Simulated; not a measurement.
# Si2Co2Dy, r2SCAN: a self-consistent calculation at fixed positions

Program: an electronic-structure code (development build), plane waves with its own PAW datasets. The cell matches entry 1521867 of the Crystallography Open Database, at 0.969 times its volume per atom.

## Input

Lengths are in Å, energies in eV and positions fractional. Keys for the starting density, mixing and convergence are left out.

```yaml
crystal:
  lattice:
    - [-1.9221223, 1.9221223, 4.82286954]
    - [1.9221223, -1.9221223, 4.82286954]
    - [1.9221223, 1.9221223, -4.82286954]
  atoms:
    - { symbol: Si, position: [0.38, 0.38, 0.0] }
    - { symbol: Si, position: [0.62, 0.62, 0.0] }
    - { symbol: Co, position: [0.75, 0.25, 0.5] }
    - { symbol: Co, position: [0.25, 0.75, 0.5] }
    - { symbol: Dy, position: [0.0, 0.0, 0.0] }
kpoints:
  mp_grid: { grid: [5, 5, 7], shift: [0.0, 0.0, 0.5] }
magnetization:
  spin_polarized: false
scf:
  occupations: { method: cold, width: 0.0146 }
hamiltonian:
  pseudopotentials: { kind: paw }
  xc: r2scan
basis:
  ecutwfc: 500
```

## Result

- Free energy: -22157.9566 eV per cell, -4431.5913 eV per atom (its zero depends on the PAW datasets)
- Energy extrapolated to zero smearing: -22157.9564 eV per cell
- Valence electrons: 62
- k-points at the start of the run: 88 (the crystal's symmetry wasn't imposed)
- Spin: not polarised

Electrons near each atom are the smooth valence density's integral over a sphere (radii in Å: Si 1.40, Co 1.39, Dy 1.40). The spheres may overlap, only waves up to 11 Å⁻¹ are summed, and the values aren't ionic charges.

| Atom | Electrons |
|---|---|
| Si 1 | 3.93 |
| Si 2 | 3.93 |
| Co 3 | 17.17 |
| Co 4 | 17.17 |
| Dy 5 | 17.99 |

Long-wave Fourier components of the smooth valence density, as its integral over the cell times exp(-iG·r), in electrons:

| h k l | d, Å | Re | Im |
|---|---|---|---|
| 1 1 -1 | 4.823 | -13.5 | 0.00 |
| 1 0 -1 | 3.571 | 11.7 | 0.00 |
| 0 1 0 | 3.571 | 11.7 | 0.00 |
| 0 1 -1 | 3.571 | 11.7 | 0.00 |
| 1 0 0 | 3.571 | 11.7 | 0.00 |
| 0 0 1 | 2.718 | -10.7 | 0.00 |
| 1 -1 0 | 2.718 | -10.7 | 0.00 |
| 2 1 -2 | 2.466 | 11.4 | 0.00 |
| 1 2 -2 | 2.466 | 11.4 | 0.00 |
| 1 2 -1 | 2.466 | 11.4 | 0.00 |
| 2 1 -1 | 2.466 | 11.4 | 0.00 |
| 2 2 -2 | 2.411 | 31.6 | 0.00 |
| 0 2 -1 | 2.368 | 32.2 | 0.00 |
| 1 1 0 | 2.368 | 32.2 | 0.00 |

This state isn't known to be the ground state.
